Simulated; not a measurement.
# Rb3Au3Sb2, a composed functional: a self-consistent calculation at fixed positions

Program: an electronic-structure code (development build), plane waves with its own PAW datasets. The cell matches entry 1510512 of the Crystallography Open Database, at 1.024 times its volume per atom.

## Input

Lengths are in Å, energies in eV and positions fractional. Keys for the starting density, mixing and convergence are left out.

```yaml
crystal:
  lattice:
    - [3.246932, 5.623849, 0.0]
    - [-3.246932, 5.623849, 0.0]
    - [-3.246932, 1.874613, 7.287076]
  atoms:
    - { symbol: Rb, position: [0.5, 0.0, 0.5] }
    - { symbol: Rb, position: [0.0813, 0.8374, 0.2439] }
    - { symbol: Rb, position: [0.9187, 0.1626, 0.7561] }
    - { symbol: Au, position: [0.5, 0.5, 0.0] }
    - { symbol: Au, position: [0.0, 0.5, 0.0] }
    - { symbol: Au, position: [0.5, 0.0, 0.0] }
    - { symbol: Sb, position: [0.2471, 0.5058, 0.7413] }
    - { symbol: Sb, position: [0.7529, 0.4942, 0.2587] }
kpoints:
  mp_grid: { grid: [4, 4, 3], shift: [0.0, 0.5, 0.0] }
magnetization:
  spin_polarized: false
scf:
  occupations: { method: gaussian, width: 0.2486 }
  lower_state_search: "off"
hamiltonian:
  pseudopotentials: { kind: paw }
  xc: { exchange: r2scan, correlation: pbesol }
basis:
  ecutwfc: 500
```

## Result

- Free energy: -62407.4455 eV per cell, -7800.9307 eV per atom (its zero depends on the PAW datasets)
- Energy extrapolated to zero smearing: -62407.4455 eV per cell
- Valence electrons: 114
- k-points at the start of the run: 16
- Spin: not polarised

Electrons near each atom are the smooth valence density's integral over a sphere (radii in Å: Rb 1.40, Au 1.40, Sb 1.40). The spheres may overlap, only waves up to 11 Å⁻¹ are summed, and the values aren't ionic charges.

| Atom | Electrons |
|---|---|
| Rb 1 | 7.45 |
| Rb 2 | 7.49 |
| Rb 3 | 7.49 |
| Au 4 | 17.87 |
| Au 5 | 17.87 |
| Au 6 | 17.87 |
| Sb 7 | 13.26 |
| Sb 8 | 13.26 |

Long-wave Fourier components of the smooth valence density, as its integral over the cell times exp(-iG·r), in electrons:

| h k l | d, Å | Re | Im |
|---|---|---|---|
| 0 0 1 | 7.287 | 43.9 | 0.00 |
| 1 1 0 | 5.447 | -10.8 | 0.00 |
| 0 1 1 | 5.447 | -10.8 | 0.00 |
| 1 0 0 | 5.447 | -10.8 | 0.00 |
| 0 1 0 | 5.001 | -27.1 | 0.00 |
| 1 1 1 | 5.001 | -27.1 | 0.00 |
| 1 0 -1 | 5.001 | -27.1 | 0.00 |
| 1 1 -1 | 3.919 | 7.76 | 0.00 |
| 0 1 2 | 3.919 | 7.76 | 0.00 |
| 1 0 1 | 3.919 | 7.76 | 0.00 |
| 0 0 2 | 3.643 | 15.1 | 0.00 |
| 0 1 -1 | 3.452 | -24.1 | 0.00 |
| 1 0 -2 | 3.452 | -24.1 | 0.00 |
| 1 1 2 | 3.452 | -24.1 | 0.00 |

This state isn't known to be the ground state.
